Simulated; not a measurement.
# K2F6TlNa, r2SCAN: a self-consistent calculation at fixed positions

Program: an electronic-structure code (development build), plane waves with its own PAW datasets. The cell is a known structure type with other elements put in, at an estimated volume. It was generated, and needn't be a real material.

## Input

Lengths are in Å, energies in eV and positions fractional. Keys for the starting density, mixing and convergence are left out.

```yaml
crystal:
  lattice:
    - [0.0, 4.29596, 4.29596]
    - [4.29596, 0.0, 4.29596]
    - [4.29596, 4.29596, 0.0]
  atoms:
    - { symbol: K, position: [0.25, 0.25, 0.25] }
    - { symbol: K, position: [0.75, 0.75, 0.75] }
    - { symbol: F, position: [0.762, 0.238, 0.238] }
    - { symbol: F, position: [0.238, 0.762, 0.238] }
    - { symbol: F, position: [0.238, 0.762, 0.762] }
    - { symbol: F, position: [0.762, 0.238, 0.762] }
    - { symbol: F, position: [0.238, 0.238, 0.762] }
    - { symbol: F, position: [0.762, 0.762, 0.238] }
    - { symbol: Tl, position: [0.0, 0.0, 0.0] }
    - { symbol: Na, position: [0.5, 0.5, 0.5] }
kpoints:
  mp_grid: { grid: [4, 4, 4], shift: [0.0, 0.0, 0.0] }
magnetization:
  spin_polarized: false
scf:
  occupations: { method: fermi_dirac }
  lower_state_search: "off"
hamiltonian:
  pseudopotentials: { kind: paw }
  xc: r2scan
total_charge: -2
basis:
  ecutwfc: 500
```

## Result

- Free energy: -20882.2290 eV per cell, -2088.2229 eV per atom (its zero depends on the PAW datasets)
- Energy extrapolated to zero smearing: -20882.2278 eV per cell
- Valence electrons: 84
- k-points at the start of the run: 8
- Spin: not polarised

Electrons near each atom are the smooth valence density's integral over a sphere (radii in Å: K 1.40, F 0.96, Tl 1.40, Na 1.40). The spheres may overlap, only waves up to 11 Å⁻¹ are summed, and the values aren't ionic charges.

| Atom | Electrons |
|---|---|
| K 1 | 7.86 |
| K 2 | 7.86 |
| F 3 | 6.81 |
| F 4 | 6.81 |
| F 5 | 6.81 |
| F 6 | 6.81 |
| F 7 | 6.81 |
| F 8 | 6.81 |
| Tl 9 | 12.16 |
| Na 10 | 8.61 |

Long-wave Fourier components of the smooth valence density, as its integral over the cell times exp(-iG·r), in electrons:

| h k l | d, Å | Re | Im |
|---|---|---|---|
| 0 0 1 | 4.960 | 5.16 | 0.00 |
| 0 1 0 | 4.960 | 5.16 | 0.00 |
| 1 0 0 | 4.960 | 5.16 | 0.00 |
| 1 1 1 | 4.960 | 5.16 | 0.00 |
| 0 1 1 | 4.296 | 16.8 | 0.00 |
| 1 0 1 | 4.296 | 16.8 | 0.00 |
| 1 1 0 | 4.296 | 16.8 | 0.00 |
| 0 1 -1 | 3.038 | 13.0 | 0.00 |
| 1 0 -1 | 3.038 | 13.0 | 0.00 |
| 1 1 2 | 3.038 | 13.0 | 0.00 |
| 1 2 1 | 3.038 | 13.0 | 0.00 |
| 1 -1 0 | 3.038 | 13.0 | 0.00 |
| 2 1 1 | 3.038 | 13.0 | 0.00 |
| 0 1 2 | 2.591 | -1.07 | 0.00 |

This state isn't known to be the ground state.
